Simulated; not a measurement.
# Cr3AlB4, a composed functional +U: a self-consistent calculation at fixed positions

Program: an electronic-structure code (development build), plane waves with its own PAW datasets. The cell matches entry 1540346 of the Crystallography Open Database, at 1.043 times its volume per atom.

## Input

Lengths are in Å, energies in eV and positions fractional. Keys for the starting density, mixing and convergence are left out.

```yaml
crystal:
  lattice:
    - [3.022402, 0.0, 0.0]
    - [0.0, 8.123974, 0.0]
    - [0.0, 0.0, 3.002118]
  atoms:
    - { symbol: Cr, position: [0.0, 0.312, 0.0] }
    - { symbol: Cr, position: [0.0, 0.688, 0.0] }
    - { symbol: Al, position: [0.5, 0.5, 0.5] }
    - { symbol: B, position: [0.5, 0.212, 0.5] }
    - { symbol: B, position: [0.5, 0.788, 0.5] }
    - { symbol: B, position: [0.0, 0.106, 0.5] }
    - { symbol: B, position: [0.0, 0.894, 0.5] }
    - { symbol: Cr, position: [0.5, 0.0, 0.0] }
kpoints:
  mp_grid: { grid: [6, 3, 6], shift: [0.0, 0.5, 0.0] }
magnetization:
  spin_polarized: false
scf:
  occupations: { method: gaussian, width: 0.0127 }
  lower_state_search: "off"
hamiltonian:
  pseudopotentials: { kind: paw }
  xc:
    exchange: { pbe: { weight: 1.0, kappa: 1.196, mu: 0.2514 } }
    correlation: lyp
  hubbard:
    projectors: all-electron-ortho-atomic
    sites: [{ species: Cr, l: d, u: 5.17, j: 0.85 }]
basis:
  ecutwfc: 420
```

## Result

- Free energy: -11339.5860 eV per cell, -1417.4482 eV per atom (its zero depends on the PAW datasets)
- Energy extrapolated to zero smearing: -11339.5860 eV per cell
- Valence electrons: 57
- k-points at the start of the run: 32
- Spin: not polarised

Electrons near each atom are the smooth valence density's integral over a sphere (radii in Å: Cr 1.40, Al 1.40, B 1.15). The spheres may overlap, only waves up to 11 Å⁻¹ are summed, and the values aren't ionic charges.

| Atom | Electrons |
|---|---|
| Cr 1 | 13.85 |
| Cr 2 | 13.85 |
| Al 3 | 2.57 |
| B 4 | 3.34 |
| B 5 | 3.34 |
| B 6 | 3.51 |
| B 7 | 3.51 |
| Cr 8 | 14.05 |

Eigenvalues of the Hubbard occupation matrices (for one spin):

- Cr 1 3d: 0.23 0.26 0.67 0.74 0.75
- Cr 2 3d: 0.23 0.26 0.67 0.74 0.75
- Cr 8 3d: 0.34 0.42 0.59 0.61 0.65

Long-wave Fourier components of the smooth valence density, as its integral over the cell times exp(-iG·r), in electrons:

| h k l | d, Å | Re | Im |
|---|---|---|---|
| 0 1 0 | 8.124 | 6.22 | 0.00 |
| 0 2 0 | 4.062 | -6.08 | 0.00 |
| 1 0 0 | 3.022 | 9.00 | 0.00 |
| 0 0 1 | 3.002 | 22.1 | 0.00 |
| 1 1 0 | 2.833 | -14.1 | 0.00 |
| 1 -1 0 | 2.833 | -14.1 | 0.00 |
| 0 1 1 | 2.816 | -0.06 | 0.00 |
| 0 1 -1 | 2.816 | -0.06 | 0.00 |
| 0 3 0 | 2.708 | 22.0 | 0.00 |
| 1 2 0 | 2.425 | -17.3 | 0.00 |
| 1 -2 0 | 2.425 | -17.3 | 0.00 |
| 0 2 1 | 2.414 | -2.22 | 0.00 |
| 0 2 -1 | 2.414 | -2.22 | 0.00 |
| 1 0 1 | 2.130 | 6.97 | 0.00 |

This state isn't known to be the ground state.
